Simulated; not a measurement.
# O6Sr2CuS, a composed functional: a self-consistent calculation at fixed positions

Program: an electronic-structure code (development build), plane waves with its own PAW datasets. The cell is a known structure type with other elements put in, at an estimated volume. It was generated, and needn't be a real material.

## Input

Lengths are in Å, energies in eV and positions fractional. Keys for the starting density, mixing and convergence are left out.

```yaml
crystal:
  lattice:
    - [0.0, 5.22693384, 0.0]
    - [5.22693384, 0.0, 0.0]
    - [2.61346742, 2.61346742, -4.07429055]
  atoms:
    - { symbol: O, position: [0.206, 0.297, 0.0] }
    - { symbol: O, position: [0.297, 0.794, 0.0] }
    - { symbol: O, position: [0.794, 0.703, 0.0] }
    - { symbol: O, position: [0.703, 0.206, 0.0] }
    - { symbol: O, position: [0.28, 0.28, 0.44] }
    - { symbol: O, position: [0.72, 0.72, 0.56] }
    - { symbol: Sr, position: [0.75, 0.25, 0.5] }
    - { symbol: Sr, position: [0.25, 0.75, 0.5] }
    - { symbol: Cu, position: [0.0, 0.0, 0.0] }
    - { symbol: S, position: [0.5, 0.5, 0.0] }
kpoints:
  mp_grid: { grid: [4, 4, 5], shift: [0.5, 0.5, 0.0] }
magnetization:
  spin_polarized: false
scf:
  occupations: { method: fermi_dirac }
  lower_state_search: "off"
hamiltonian:
  pseudopotentials: { kind: paw }
  xc:
    exchange: { pbe: { weight: 1.0, kappa: 1.11, mu: 0.1703 } }
    correlation: { pbe: { weight: 1.0, beta: 0.0871 } }
basis:
  ecutwfc: 420
```

## Result

- Free energy: -17895.9039 eV per cell, -1789.5904 eV per atom (its zero depends on the PAW datasets)
- Energy extrapolated to zero smearing: -17895.8512 eV per cell
- Valence electrons: 81
- k-points at the start of the run: 40
- Spin: not polarised

Electrons near each atom are the smooth valence density's integral over a sphere (radii in Å: O 0.95, Sr 1.40, Cu 1.40, S 1.32). The spheres may overlap, only waves up to 11 Å⁻¹ are summed, and the values aren't ionic charges.

| Atom | Electrons |
|---|---|
| O 1 | 5.68 |
| O 2 | 5.68 |
| O 3 | 5.68 |
| O 4 | 5.68 |
| O 5 | 5.67 |
| O 6 | 5.67 |
| Sr 7 | 8.15 |
| Sr 8 | 8.15 |
| Cu 9 | 19.43 |
| S 10 | 6.45 |

Long-wave Fourier components of the smooth valence density, as its integral over the cell times exp(-iG·r), in electrons:

| h k l | d, Å | Re | Im |
|---|---|---|---|
| 0 1 0 | 4.400 | 10.5 | 0.00 |
| 0 1 1 | 4.400 | 10.5 | 0.00 |
| 1 0 0 | 4.400 | 10.5 | 0.00 |
| 1 0 1 | 4.400 | 10.5 | 0.00 |
| 0 0 1 | 4.074 | 17.9 | 0.00 |
| 1 1 1 | 3.696 | 15.3 | 0.00 |
| 1 -1 0 | 3.696 | 15.3 | 0.00 |
| 1 1 0 | 2.737 | 14.7 | 0.00 |
| 1 1 2 | 2.737 | 14.7 | 0.00 |
| 1 -1 1 | 2.737 | 14.7 | 0.00 |
| 1 -1 -1 | 2.737 | 14.7 | 0.00 |
| 0 2 1 | 2.614 | 17.5 | 0.00 |
| 2 0 1 | 2.614 | 17.5 | 0.00 |
| 0 1 2 | 2.410 | 15.4 | 0.00 |

This state isn't known to be the ground state.
